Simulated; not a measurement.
# ISn2, r2SCAN: a self-consistent calculation at fixed positions

Program: an electronic-structure code (development build), plane waves with its own PAW datasets. The cell is a known structure type with other elements put in, at an estimated volume. It was generated, and needn't be a real material.

## Input

Lengths are in Å, energies in eV and positions fractional. Keys for the starting density, mixing and convergence are left out.

```yaml
crystal:
  lattice:
    - [0.0, 3.661399, 3.661399]
    - [3.661399, 0.0, 3.661399]
    - [3.661399, 3.661399, 0.0]
  atoms:
    - { symbol: I, position: [0.0, 0.0, 0.0] }
    - { symbol: Sn, position: [0.25, 0.25, 0.25] }
    - { symbol: Sn, position: [0.75, 0.75, 0.75] }
kpoints:
  mp_grid: { grid: [4, 4, 4], shift: [0.0, 0.0, 0.0] }
magnetization:
  spin_polarized: false
scf:
  occupations: { method: fermi_dirac }
  lower_state_search: "off"
hamiltonian:
  pseudopotentials: { kind: paw }
  xc: r2scan
basis:
  ecutwfc: 500
```

## Result

- Free energy: -19603.0573 eV per cell, -6534.3524 eV per atom (its zero depends on the PAW datasets)
- Energy extrapolated to zero smearing: -19603.0157 eV per cell
- Valence electrons: 45
- k-points at the start of the run: 8
- Spin: not polarised

Electrons near each atom are the smooth valence density's integral over a sphere (radii in Å: I 1.40, Sn 1.40). The spheres may overlap, only waves up to 11 Å⁻¹ are summed, and the values aren't ionic charges.

| Atom | Electrons |
|---|---|
| I 1 | 15.09 |
| Sn 2 | 12.07 |
| Sn 3 | 12.07 |

Long-wave Fourier components of the smooth valence density, as its integral over the cell times exp(-iG·r), in electrons:

| h k l | d, Å | Re | Im |
|---|---|---|---|
| 0 0 1 | 4.228 | 12.7 | 0.00 |
| 0 1 0 | 4.228 | 12.7 | 0.00 |
| 1 0 0 | 4.228 | 12.7 | 0.00 |
| 1 1 1 | 4.228 | 12.7 | 0.00 |
| 0 1 1 | 3.661 | -7.12 | 0.00 |
| 1 0 1 | 3.661 | -7.12 | 0.00 |
| 1 1 0 | 3.661 | -7.12 | 0.00 |
| 0 1 -1 | 2.589 | 22.9 | 0.00 |
| 1 0 -1 | 2.589 | 22.9 | 0.00 |
| 1 1 2 | 2.589 | 22.9 | 0.00 |
| 1 2 1 | 2.589 | 22.9 | 0.00 |
| 1 -1 0 | 2.589 | 22.9 | 0.00 |
| 2 1 1 | 2.589 | 22.9 | 0.00 |
| 0 1 2 | 2.208 | 7.29 | 0.00 |

This state isn't known to be the ground state.
